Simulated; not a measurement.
# AgPd, HSE06: a self-consistent calculation at fixed positions

Program: an electronic-structure code (development build), plane waves with its own PAW datasets. The cell is a known structure type with other elements put in, then strained and with its atoms displaced. It was generated, and needn't be a real material.

## Input

Lengths are in Å, energies in eV and positions fractional. Keys for the starting density, mixing and convergence are left out.

```yaml
crystal:
  lattice:
    - [2.848731, 0.004277, 0.011512]
    - [0.004277, 2.96361, 0.011688]
    - [0.013806, 0.014017, 3.370069]
  atoms:
    - { symbol: Ag, position: [0.051351, 0.043365, 0.962424] }
    - { symbol: Pd, position: [0.498228, 0.435152, 0.564702], spin: 1.0 }
kpoints:
  mp_grid: { grid: [4, 4, 3], shift: [0, 0, 0] }
magnetization:
  spin_polarized: true
scf:
  occupations: { method: gaussian, width: 0.0191 }
hamiltonian:
  pseudopotentials: { kind: paw }
  xc: hse06
basis:
  ecutwfc: 420
```

## Result

The hybrid ran on the mesh above. Its free energy and density were then corrected to a 6×6×5 mesh, by adding the change that a PBE run showed between the two meshes.

- Free energy: -14567.1937 eV per cell, -7283.5968 eV per atom (its zero depends on the PAW datasets)
- Valence electrons: 37
- k-points at the start of the run: 26
- Spin: collinear
- Total spin moment of the cell: about 0.0 μB

Electrons near each atom are the smooth valence density's integral over a sphere (radii in Å: Ag 1.40, Pd 1.40). The spheres may overlap, only waves up to 11 Å⁻¹ are summed, and the values aren't ionic charges. The spin moments are the program's own, from other spheres that don't overlap.

| Atom | Electrons | Spin moment, μB |
|---|---|---|
| Ag 1 | 18.73 | 0.01 |
| Pd 2 | 17.85 | 0.02 |

Long-wave Fourier components of the smooth valence density, as its integral over the cell times exp(-iG·r), in electrons:

| h k l | d, Å | Re | Im |
|---|---|---|---|
| 0 0 1 | 3.370 | 1.58 | 8.24 |
| 0 1 0 | 2.963 | 1.42 | -7.98 |
| 1 0 0 | 2.849 | 0.30 | -3.98 |
| 0 1 1 | 2.234 | 18.3 | -0.34 |
| 0 1 -1 | 2.216 | 14.2 | 1.61 |
| 1 0 1 | 2.184 | 17.1 | -4.06 |
| 1 0 -1 | 2.167 | 15.5 | -1.53 |
| 1 1 0 | 2.057 | 14.3 | -1.71 |
| 1 -1 0 | 2.051 | 15.8 | -3.42 |
| 1 1 1 | 1.765 | 0.46 | -2.51 |
| 1 -1 1 | 1.752 | 2.60 | 5.55 |
| 1 -1 -1 | 1.752 | 0.62 | -2.00 |
| 1 1 -1 | 1.747 | 0.58 | -9.39 |
| 0 0 2 | 1.685 | 9.44 | -1.10 |

This state isn't known to be the ground state.
